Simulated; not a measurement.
# PBH4, PBE: a self-consistent calculation at fixed positions

Program: an electronic-structure code (development build), plane waves with its own PAW datasets. The cell is a known structure type with other elements put in, at an estimated volume. It was generated, and needn't be a real material.

## Input

Lengths are in Å, energies in eV and positions fractional. Keys for the starting density, mixing and convergence are left out.

```yaml
crystal:
  lattice:
    - [0.0, 4.173897, 0.0]
    - [4.173897, 0.0, 0.0]
    - [2.086949, 2.086949, -3.198832]
  atoms:
    - { symbol: P, position: [0.0, 0.0, 0.0] }
    - { symbol: B, position: [0.75, 0.25, 0.5] }
    - { symbol: H, position: [0.391, 0.269, 0.738] }
    - { symbol: H, position: [0.731, 0.129, 0.262] }
    - { symbol: H, position: [0.871, 0.993, 0.738] }
    - { symbol: H, position: [0.007, 0.609, 0.262] }
kpoints:
  mp_grid: { grid: [5, 5, 6], shift: [0.0, 0.0, 0.5] }
magnetization:
  spin_polarized: false
scf:
  occupations: { method: fermi_dirac, width: 0.052 }
  lower_state_search: "off"
hamiltonian:
  pseudopotentials: { kind: paw }
  xc: pbe
basis:
  ecutwfc: 420
```

## Result

- Free energy: -968.9509 eV per cell, -161.4918 eV per atom (its zero depends on the PAW datasets)
- Energy extrapolated to zero smearing: -968.9419 eV per cell
- Valence electrons: 12
- k-points at the start of the run: 75
- Spin: not polarised

Electrons near each atom are the smooth valence density's integral over a sphere (radii in Å: P 1.39, B 1.15, H 0.66). The spheres may overlap, only waves up to 11 Å⁻¹ are summed, and the values aren't ionic charges.

| Atom | Electrons |
|---|---|
| P 1 | 5.10 |
| B 2 | 2.96 |
| H 3 | 0.78 |
| H 4 | 0.78 |
| H 5 | 0.78 |
| H 6 | 0.78 |

Long-wave Fourier components of the smooth valence density, as its integral over the cell times exp(-iG·r), in electrons:

| h k l | d, Å | Re | Im |
|---|---|---|---|
| 0 1 0 | 3.496 | 2.85 | -2.43 |
| 0 1 1 | 3.496 | 2.85 | 2.43 |
| 1 0 0 | 3.496 | 2.85 | 2.43 |
| 1 0 1 | 3.496 | 2.85 | -2.43 |
| 0 0 1 | 3.199 | 0.24 | 0.00 |
| 1 1 1 | 2.951 | 0.24 | 0.00 |
| 1 -1 0 | 2.951 | 0.24 | 0.01 |
| 1 1 0 | 2.169 | 1.29 | 1.47 |
| 1 1 2 | 2.169 | 1.30 | -1.47 |
| 1 -1 1 | 2.169 | 1.29 | 1.47 |
| 1 -1 -1 | 2.169 | 1.29 | -1.47 |
| 0 1 2 | 1.899 | -0.10 | -0.05 |
| 1 0 2 | 1.899 | -0.11 | 0.05 |
| 0 1 -1 | 1.899 | -0.11 | 0.05 |

This state isn't known to be the ground state.
